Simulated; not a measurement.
# Cd2H4O4, a composed functional: a self-consistent calculation at fixed positions

Program: an electronic-structure code (development build), plane waves with its own PAW datasets. The cell comes from a database entry, at a slightly scaled volume.

## Input

Lengths are in Å, energies in eV and positions fractional. Keys for the starting density, mixing and convergence are left out.

```yaml
crystal:
  lattice:
    - [-0.090242, 0.0, 3.400597]
    - [5.660333, 0.0, 0.0]
    - [2.785046, 5.10819, 1.700298]
  atoms:
    - { symbol: Cd, position: [0.84746, 0.84746, 0.30508] }
    - { symbol: Cd, position: [0.15254, 0.15254, 0.69492] }
    - { symbol: H, position: [0.162532, 0.675914, 0.67609] }
    - { symbol: H, position: [0.838622, 0.352004, 0.32391] }
    - { symbol: H, position: [0.832, 0.5, 0.0] }
    - { symbol: O, position: [0.489, 0.115, 0.0] }
    - { symbol: O, position: [0.2154, 0.5994, 0.5592] }
    - { symbol: O, position: [0.7746, 0.1586, 0.4408] }
    - { symbol: H, position: [0.25, 0.666, 0.0] }
    - { symbol: O, position: [0.942, 0.687, 0.0] }
kpoints:
  mp_grid: { grid: [4, 2, 2], shift: [0, 0, 0] }
magnetization:
  spin_polarized: false
scf:
  occupations: { method: fermi_dirac }
hamiltonian:
  pseudopotentials: { kind: paw }
  xc:
    exchange: pbe
    correlation: pbe
    exx: { coeff: 0.261, omega: 0.152 }
basis:
  ecutwfc: 420
```

## Result

The hybrid ran on the mesh above. Its free energy and density were then corrected to a 6×4×4 mesh, by adding the change that a PBE run showed between the two meshes.

- Free energy: -18846.8042 eV per cell, -1884.6804 eV per atom (its zero depends on the PAW datasets)
- Valence electrons: 68
- k-points at the start of the run: 12
- Spin: not polarised

Electrons near each atom are the smooth valence density's integral over a sphere (radii in Å: Cd 1.40, H 0.66, O 0.95). The spheres may overlap, only waves up to 11 Å⁻¹ are summed, and the values aren't ionic charges.

| Atom | Electrons |
|---|---|
| Cd 1 | 18.71 |
| Cd 2 | 18.71 |
| H 3 | 1.07 |
| H 4 | 1.07 |
| H 5 | 0.73 |
| O 6 | 5.56 |
| O 7 | 5.87 |
| O 8 | 5.87 |
| H 9 | 0.84 |
| O 10 | 5.86 |

Long-wave Fourier components of the smooth valence density, as its integral over the cell times exp(-iG·r), in electrons:

| h k l | d, Å | Re | Im |
|---|---|---|---|
| 0 0 1 | 5.108 | -10.0 | 0.00 |
| 0 1 0 | 4.950 | 18.3 | 0.42 |
| 0 1 1 | 4.950 | 18.3 | 0.42 |
| 1 0 0 | 3.227 | 18.4 | 1.31 |
| 1 0 1 | 3.227 | 18.4 | 1.31 |
| 1 -1 0 | 2.950 | 14.9 | -2.00 |
| 0 1 2 | 2.918 | -20.1 | 4.72 |
| 0 1 -1 | 2.918 | -20.1 | 4.72 |
| 1 1 1 | 2.881 | 12.6 | -0.39 |
| 0 2 1 | 2.829 | 25.1 | 0.99 |
| 1 -1 1 | 2.554 | -5.66 | -11.9 |
| 1 -1 -1 | 2.554 | -5.66 | -11.9 |
| 0 0 2 | 2.554 | -4.32 | 0.00 |
| 1 1 0 | 2.510 | -8.18 | 10.3 |

This state isn't known to be the ground state.
